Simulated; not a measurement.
# KO2Cu, r2SCAN with spin-orbit coupling: a self-consistent calculation at fixed positions

Program: an electronic-structure code (development build), plane waves with its own PAW datasets. The cell is a known structure type with other elements put in, at an estimated volume. It was generated, and needn't be a real material.

## Input

Lengths are in Å, energies in eV and positions fractional. Keys for the starting density, mixing and convergence are left out.

```yaml
crystal:
  lattice:
    - [3.05964, 0.0, 0.0]
    - [-1.52982, 2.649736, 0.0]
    - [-1.52982, 0.883245, 5.99424]
  atoms:
    - { symbol: K, position: [0.0, 0.0, 0.0] }
    - { symbol: O, position: [0.2241, 0.7759, 0.6723] }
    - { symbol: O, position: [0.7759, 0.2241, 0.3277] }
    - { symbol: Cu, position: [0.5, 0.5, 0.5], spin: 1, spin_axis: [-0.24481, 0.14134, 0.95921] }
kpoints:
  mp_grid: { grid: [7, 7, 3], shift: [0.0, 0.0, 0.5] }
magnetization:
  noncollinear: true
  spin_orbit: true
scf:
  occupations: { method: fermi_dirac }
hamiltonian:
  pseudopotentials: { kind: paw_fr }
  xc: r2scan
basis:
  ecutwfc: 500
```

## Result

- Free energy: -9307.3205 eV per cell, -2326.8301 eV per atom (its zero depends on the PAW datasets)
- Energy extrapolated to zero smearing: -9307.3196 eV per cell
- Valence electrons: 40
- k-points at the start of the run: 74
- Spin: spinor wavefunctions
- Total spin moment of the cell: about (-0.5, 0.3, 1.9) μB

Electrons near each atom are the smooth valence density's integral over a sphere (radii in Å: K 1.40, O 0.95, Cu 1.40). The spheres may overlap, only waves up to 11 Å⁻¹ are summed, and the values aren't ionic charges. The spin moments are the program's own, under a smooth weight round each atom that overlaps its neighbours', so an atom can show some of a neighbour's spin and they needn't add up to the total.

| Atom | Electrons | Spin moment (x, y, z), μB |
|---|---|---|
| K 1 | 7.94 | 0.00, 0.00, 0.02 |
| O 2 | 5.65 | -0.14, 0.08, 0.53 |
| O 3 | 5.65 | -0.14, 0.08, 0.53 |
| Cu 4 | 18.86 | -0.25, 0.14, 0.97 |

Long-wave Fourier components of the smooth valence density, as the integral over the cell of the density times exp(-iG·r), in electrons:

| h k l | d, Å | Re | Im |
|---|---|---|---|
| 0 0 1 | 5.994 | -15.3 | 0.00 |
| 0 0 2 | 2.997 | 14.2 | 0.00 |
| 0 1 0 | 2.621 | -7.74 | 0.00 |
| 1 0 0 | 2.621 | -7.74 | 0.00 |
| 1 -1 -1 | 2.621 | -7.74 | 0.00 |
| 0 1 1 | 2.542 | 9.96 | 0.00 |
| 1 0 -1 | 2.542 | 9.96 | 0.00 |
| 1 -1 0 | 2.542 | 9.96 | 0.00 |
| 0 1 -1 | 2.283 | 21.8 | 0.00 |
| 1 0 1 | 2.283 | 21.8 | 0.00 |
| 1 -1 -2 | 2.283 | 21.8 | 0.00 |
| 0 1 2 | 2.133 | -3.87 | 0.00 |
| 1 0 -2 | 2.133 | -3.87 | 0.00 |
| 1 -1 1 | 2.133 | -3.87 | 0.00 |

This state isn't known to be the ground state.
